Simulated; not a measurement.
# F6Rb2NaCr, a composed functional: a self-consistent calculation at fixed positions

Program: an electronic-structure code (development build), plane waves with its own PAW datasets. The cell is a known structure type with other elements put in, at an estimated volume. It was generated, and needn't be a real material.

## Input

Lengths are in Å, energies in eV and positions fractional. Keys for the starting density, mixing and convergence are left out.

```yaml
crystal:
  lattice:
    - [0.0, 4.25505649, 4.25505649]
    - [4.25505649, 0.0, 4.25505649]
    - [4.25505649, 4.25505649, 0.0]
  atoms:
    - { symbol: F, position: [0.78, 0.22, 0.22] }
    - { symbol: F, position: [0.22, 0.78, 0.22] }
    - { symbol: F, position: [0.22, 0.78, 0.78] }
    - { symbol: F, position: [0.78, 0.22, 0.78] }
    - { symbol: F, position: [0.22, 0.22, 0.78] }
    - { symbol: F, position: [0.78, 0.78, 0.22] }
    - { symbol: Rb, position: [0.25, 0.25, 0.25] }
    - { symbol: Rb, position: [0.75, 0.75, 0.75] }
    - { symbol: Na, position: [0.5, 0.5, 0.5] }
    - { symbol: Cr, position: [0.0, 0.0, 0.0] }
kpoints:
  mp_grid: { grid: [4, 4, 4], shift: [0.0, 0.0, 0.0] }
magnetization:
  spin_polarized: false
scf:
  occupations: { method: fermi_dirac }
  lower_state_search: "off"
hamiltonian:
  pseudopotentials: { kind: paw }
  xc: { exchange: b88, correlation: pbe }
basis:
  ecutwfc: 420
```

## Result

- Free energy: -16301.0280 eV per cell, -1630.1028 eV per atom (its zero depends on the PAW datasets)
- Energy extrapolated to zero smearing: -16300.8232 eV per cell
- Valence electrons: 83
- k-points at the start of the run: 8
- Spin: not polarised

Electrons near each atom are the smooth valence density's integral over a sphere (radii in Å: F 0.96, Rb 1.40, Na 1.40, Cr 1.40). The spheres may overlap, only waves up to 11 Å⁻¹ are summed, and the values aren't ionic charges.

| Atom | Electrons |
|---|---|
| F 1 | 6.74 |
| F 2 | 6.74 |
| F 3 | 6.74 |
| F 4 | 6.74 |
| F 5 | 6.74 |
| F 6 | 6.74 |
| Rb 7 | 7.47 |
| Rb 8 | 7.47 |
| Na 9 | 8.28 |
| Cr 10 | 14.85 |

Long-wave Fourier components of the smooth valence density, as its integral over the cell times exp(-iG·r), in electrons:

| h k l | d, Å | Re | Im |
|---|---|---|---|
| 0 0 1 | 4.913 | 11.2 | 0.00 |
| 0 1 0 | 4.913 | 11.2 | 0.00 |
| 1 0 0 | 4.913 | 11.2 | 0.00 |
| 1 1 1 | 4.913 | 11.2 | 0.00 |
| 0 1 1 | 4.255 | 20.2 | 0.00 |
| 1 0 1 | 4.255 | 20.2 | 0.00 |
| 1 1 0 | 4.255 | 20.2 | 0.00 |
| 0 1 -1 | 3.009 | 14.8 | 0.00 |
| 1 0 -1 | 3.009 | 14.8 | 0.00 |
| 1 1 2 | 3.009 | 14.8 | 0.00 |
| 1 2 1 | 3.009 | 14.8 | 0.00 |
| 1 -1 0 | 3.009 | 14.8 | 0.00 |
| 2 1 1 | 3.009 | 14.8 | 0.00 |
| 0 1 2 | 2.566 | 0.47 | 0.00 |

This state isn't known to be the ground state.
